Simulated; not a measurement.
# Li4S2O8, r2SCAN: a self-consistent calculation at fixed positions

Program: an electronic-structure code (development build), plane waves with its own PAW datasets. The cell is a slab in vacuum. It was generated, and needn't be a real material.

## Input

Lengths are in Å, energies in eV and positions fractional. Keys for the starting density, mixing and convergence are left out.

```yaml
crystal:
  lattice:
    - [4.72464, 0.0, 0.0]
    - [-1.716362, 4.352609, 0.0]
    - [0.0, 0.0, 21.85322487]
  atoms:
    - { symbol: Li, position: [0.4991, 0.472218, 0.46364606] }
    - { symbol: Li, position: [0.497095, 0.495584, 0.59154477] }
    - { symbol: Li, position: [0.188534, 0.775607, 0.39203942] }
    - { symbol: Li, position: [0.809671, 0.217685, 0.53020331] }
    - { symbol: S, position: [0.87407, 0.127455, 0.38895861] }
    - { symbol: S, position: [0.172109, 0.890775, 0.53200549] }
    - { symbol: O, position: [0.240914, 0.71274, 0.5812325] }
    - { symbol: O, position: [0.72979, 0.248712, 0.45197509] }
    - { symbol: O, position: [0.74666, 0.217126, 0.61104139] }
    - { symbol: O, position: [0.251941, 0.731175, 0.48586085] }
    - { symbol: O, position: [0.732566, 0.813854, 0.39233377] }
    - { symbol: O, position: [0.276715, 0.202873, 0.53381787] }
    - { symbol: O, position: [0.807233, 0.731955, 0.53883507] }
    - { symbol: O, position: [0.16556, 0.278384, 0.39309043] }
kpoints:
  mp_grid: { grid: [4, 4, 1], shift: [0.5, 0.0, 0.0] }
magnetization:
  spin_polarized: false
scf:
  occupations: { method: fermi_dirac }
  lower_state_search: "off"
hamiltonian:
  pseudopotentials: { kind: paw }
  xc: r2scan
efield:
  axis: 3
  dipole_correction: true
  amplitude: 0.163
basis:
  ecutwfc: 500
```

## Result

- Free energy: -7174.9936 eV per cell, -512.4995 eV per atom (its zero depends on the PAW datasets)
- Energy extrapolated to zero smearing: -7174.8544 eV per cell
- Valence electrons: 72
- k-points at the start of the run: 8
- Spin: not polarised

Electrons near each atom are the smooth valence density's integral over a sphere (radii in Å: Li 1.40, S 1.32, O 0.95). The spheres may overlap, only waves up to 11 Å⁻¹ are summed, and the values aren't ionic charges.

| Atom | Electrons |
|---|---|
| Li 1 | 3.73 |
| Li 2 | 3.80 |
| Li 3 | 2.64 |
| Li 4 | 4.03 |
| S 5 | 9.67 |
| S 6 | 10.82 |
| O 7 | 5.96 |
| O 8 | 5.79 |
| O 9 | 5.31 |
| O 10 | 6.15 |
| O 11 | 6.10 |
| O 12 | 6.17 |
| O 13 | 5.82 |
| O 14 | 6.24 |

Long-wave Fourier components of the smooth valence density, as its integral over the cell times exp(-iG·r), in electrons:

| h k l | d, Å | Re | Im |
|---|---|---|---|
| 0 0 1 | 21.853 | -63.2 | -3.21 |
| 0 0 2 | 10.927 | 40.9 | 3.50 |
| 0 0 3 | 7.284 | -14.6 | 0.02 |
| 0 0 4 | 5.463 | -5.39 | -5.77 |
| 1 0 0 | 4.395 | 4.02 | 0.32 |
| 0 0 5 | 4.371 | 13.6 | 10.8 |
| 0 1 0 | 4.353 | 3.06 | -1.21 |
| 1 0 1 | 4.309 | -1.53 | -2.11 |
| 1 0 -1 | 4.309 | -4.58 | 3.93 |
| 0 1 1 | 4.269 | -3.65 | -2.04 |
| 0 1 -1 | 4.269 | -0.93 | 2.37 |
| 1 0 2 | 4.078 | -2.31 | 0.34 |
| 1 0 -2 | 4.078 | 3.80 | -7.89 |
| 0 1 2 | 4.044 | 3.38 | 5.31 |

This state isn't known to be the ground state.
